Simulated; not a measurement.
# Si2Ni, a composed functional: a self-consistent calculation at fixed positions

Program: an electronic-structure code (development build), plane waves with its own PAW datasets. The cell is a known structure type with other elements put in, then strained and with its atoms displaced. It was generated, and needn't be a real material.

## Input

Lengths are in Å, energies in eV and positions fractional. Keys for the starting density, mixing and convergence are left out.

```yaml
crystal:
  lattice:
    - [0.034131, 3.057293, 3.0e-05]
    - [3.049004, 0.033958, -0.040662]
    - [1.591465, 1.545589, -3.803898]
  atoms:
    - { symbol: Si, position: [0.390904, 0.42367, 0.238164] }
    - { symbol: Si, position: [0.648242, 0.561486, 0.704237] }
    - { symbol: Ni, position: [0.935847, 0.013143, 0.963761], spin: 2.0 }
kpoints:
  mp_grid: { grid: [4, 4, 3], shift: [0, 0, 0] }
magnetization:
  spin_polarized: true
scf:
  occupations: { method: fermi_dirac, width: 0.0678 }
hamiltonian:
  pseudopotentials: { kind: paw }
  xc:
    exchange: pbe
    correlation: pbe
    exx: [{ coeff: 0.179, omega: 1.073 }, { coeff: 0.072 }]
basis:
  ecutwfc: 420
```

## Result

The hybrid ran on the mesh above. Its free energy and density were then corrected to a 6×6×5 mesh, by adding the change that a PBE run showed between the two meshes.

- Free energy: -7108.5949 eV per cell, -2369.5316 eV per atom (its zero depends on the PAW datasets)
- Valence electrons: 26
- k-points at the start of the run: 26
- Spin: collinear, with every site's spin moment under 0.01 μB

Electrons near each atom are the smooth valence density's integral over a sphere (radii in Å: Si 1.40, Ni 1.38). The spheres may overlap, only waves up to 11 Å⁻¹ are summed, and the values aren't ionic charges.

| Atom | Electrons |
|---|---|
| Si 1 | 4.03 |
| Si 2 | 4.18 |
| Ni 3 | 18.58 |

Long-wave Fourier components of the smooth valence density, as its integral over the cell times exp(-iG·r), in electrons:

| h k l | d, Å | Re | Im |
|---|---|---|---|
| 0 0 1 | 3.783 | 14.3 | 3.34 |
| 0 1 1 | 2.853 | 12.6 | 1.78 |
| 1 0 0 | 2.835 | 10.9 | 5.45 |
| 1 0 1 | 2.834 | 9.50 | 7.83 |
| 0 1 0 | 2.801 | 11.5 | -1.19 |
| 1 1 1 | 2.183 | 9.99 | 5.96 |
| 1 -1 0 | 2.135 | 10.0 | 5.17 |
| 0 1 2 | 1.969 | 9.54 | 3.73 |
| 1 0 -1 | 1.946 | 9.94 | 1.86 |
| 1 0 2 | 1.945 | 6.51 | 7.73 |
| 0 1 -1 | 1.918 | 9.45 | -3.07 |
| 1 1 2 | 1.906 | 7.25 | 7.10 |
| 0 0 2 | 1.891 | 9.16 | 4.47 |
| 1 1 0 | 1.875 | 9.40 | 3.10 |

This state isn't known to be the ground state.
